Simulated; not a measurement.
# Bi4La2Au2, a composed functional: a self-consistent calculation at fixed positions

Program: an electronic-structure code (development build), plane waves with its own PAW datasets. The cell is strained, with displaced atoms. It was generated, and needn't be a real material.

## Input

Lengths are in Å, energies in eV and positions fractional. Keys for the starting density, mixing and convergence are left out.

```yaml
crystal:
  lattice:
    - [4.469883, -0.00169, 0.001737]
    - [-0.00169, 4.467003, 0.002111]
    - [0.003734, 0.004538, 9.610918]
  atoms:
    - { symbol: Bi, position: [0.27636, 0.243255, 0.809858] }
    - { symbol: Bi, position: [0.745482, 0.749011, 0.179216] }
    - { symbol: La, position: [0.733441, 0.731386, 0.758275] }
    - { symbol: La, position: [0.247632, 0.253364, 0.241852] }
    - { symbol: Bi, position: [0.729974, 0.241547, 0.505191] }
    - { symbol: Bi, position: [0.246243, 0.7478, 0.499135] }
    - { symbol: Au, position: [0.756538, 0.24625, 0.011458] }
    - { symbol: Au, position: [0.238389, 0.762934, 0.99518] }
kpoints:
  mp_grid: { grid: [4, 4, 2], shift: [0.0, 0.5, 0.5] }
magnetization:
  spin_polarized: false
scf:
  occupations: { method: methfessel_paxton, width: 0.0132 }
  lower_state_search: "off"
hamiltonian:
  pseudopotentials: { kind: paw }
  xc: { exchange: r2scan, correlation: pbesol }
basis:
  ecutwfc: 500
```

## Result

- Free energy: -88612.1322 eV per cell, -11076.5165 eV per atom (its zero depends on the PAW datasets)
- Energy extrapolated to zero smearing: -88612.1323 eV per cell
- Valence electrons: 120
- k-points at the start of the run: 16
- Spin: not polarised

Electrons near each atom are the smooth valence density's integral over a sphere (radii in Å: Bi 1.40, La 1.40, Au 1.40). The spheres may overlap, only waves up to 11 Å⁻¹ are summed, and the values aren't ionic charges.

| Atom | Electrons |
|---|---|
| Bi 1 | 13.10 |
| Bi 2 | 13.12 |
| La 3 | 8.35 |
| La 4 | 8.33 |
| Bi 5 | 13.01 |
| Bi 6 | 13.01 |
| Au 7 | 18.06 |
| Au 8 | 18.04 |

Long-wave Fourier components of the smooth valence density, as its integral over the cell times exp(-iG·r), in electrons:

| h k l | d, Å | Re | Im |
|---|---|---|---|
| 0 0 1 | 9.611 | 20.3 | 0.02 |
| 0 0 2 | 4.806 | 24.1 | -2.96 |
| 1 0 0 | 4.470 | -2.11 | 0.05 |
| 0 1 0 | 4.467 | 1.47 | -0.06 |
| 1 0 1 | 4.054 | 9.73 | -1.33 |
| 0 1 1 | 4.052 | 6.98 | 0.52 |
| 1 0 -1 | 4.052 | -5.92 | 2.86 |
| 0 1 -1 | 4.049 | -4.60 | 0.70 |
| 1 0 2 | 3.274 | 17.0 | -0.17 |
| 0 1 2 | 3.273 | 10.5 | 1.21 |
| 1 0 -2 | 3.272 | -12.7 | 1.43 |
| 0 1 -2 | 3.270 | -6.36 | 0.75 |
| 0 0 3 | 3.204 | -9.60 | -2.53 |
| 1 -1 0 | 3.161 | -16.1 | -3.23 |

This state isn't known to be the ground state.
